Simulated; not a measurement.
# Pd2YAl3, r2SCAN: a self-consistent calculation at fixed positions

Program: an electronic-structure code (development build), plane waves with its own PAW datasets. The cell is a known structure type with other elements put in, then strained and with its atoms displaced. It was generated, and needn't be a real material.

## Input

Lengths are in Å, energies in eV and positions fractional. Keys for the starting density, mixing and convergence are left out.

```yaml
crystal:
  lattice:
    - [5.396673, -0.003579, 0.089782]
    - [-2.701436, 4.716298, -0.085187]
    - [0.068894, -0.035705, 4.145248]
  atoms:
    - { symbol: Pd, position: [0.322161, 0.641544, 0.996803] }
    - { symbol: Pd, position: [0.646312, 0.328282, 0.011742] }
    - { symbol: "Y", position: [0.021718, 0.010744, 0.998112] }
    - { symbol: Al, position: [0.523418, 0.00119, 0.482293] }
    - { symbol: Al, position: [0.507381, 0.471839, 0.497923] }
    - { symbol: Al, position: [0.981506, 0.506307, 0.507528] }
kpoints:
  mp_grid: { grid: [4, 4, 4], shift: [0.0, 0.5, 0.5] }
magnetization:
  spin_polarized: false
scf:
  occupations: { method: fermi_dirac }
  lower_state_search: "off"
hamiltonian:
  pseudopotentials: { kind: paw }
  xc: r2scan
basis:
  ecutwfc: 500
```

## Result

- Free energy: -19457.4716 eV per cell, -3242.9119 eV per atom (its zero depends on the PAW datasets)
- Energy extrapolated to zero smearing: -19457.4389 eV per cell
- Valence electrons: 56
- k-points at the start of the run: 32
- Spin: not polarised

Electrons near each atom are the smooth valence density's integral over a sphere (radii in Å: Pd 1.40, Y 1.40, Al 1.40). The spheres may overlap, only waves up to 11 Å⁻¹ are summed, and the values aren't ionic charges.

| Atom | Electrons |
|---|---|
| Pd 1 | 17.48 |
| Pd 2 | 17.63 |
| Y 3 | 8.78 |
| Al 4 | 2.29 |
| Al 5 | 2.47 |
| Al 6 | 2.33 |

Long-wave Fourier components of the smooth valence density, as its integral over the cell times exp(-iG·r), in electrons:

| h k l | d, Å | Re | Im |
|---|---|---|---|
| 0 1 0 | 4.714 | -10.3 | -2.34 |
| 1 -1 0 | 4.684 | -6.35 | -0.99 |
| 1 0 0 | 4.680 | -9.51 | -2.10 |
| 0 0 1 | 4.143 | 31.7 | -0.79 |
| 1 -1 1 | 3.163 | -5.08 | 0.17 |
| 0 1 -1 | 3.139 | -6.26 | -1.75 |
| 1 0 1 | 3.134 | -5.65 | -1.66 |
| 0 1 1 | 3.086 | -8.21 | -1.24 |
| 1 0 -1 | 3.071 | -7.52 | -2.83 |
| 1 -1 -1 | 3.047 | -3.08 | -0.56 |
| 1 -2 0 | 2.716 | 25.3 | -1.69 |
| 1 1 0 | 2.714 | 25.1 | 3.26 |
| 2 -1 0 | 2.697 | 25.1 | 1.22 |
| 0 2 0 | 2.357 | -3.20 | -1.84 |

This state isn't known to be the ground state.
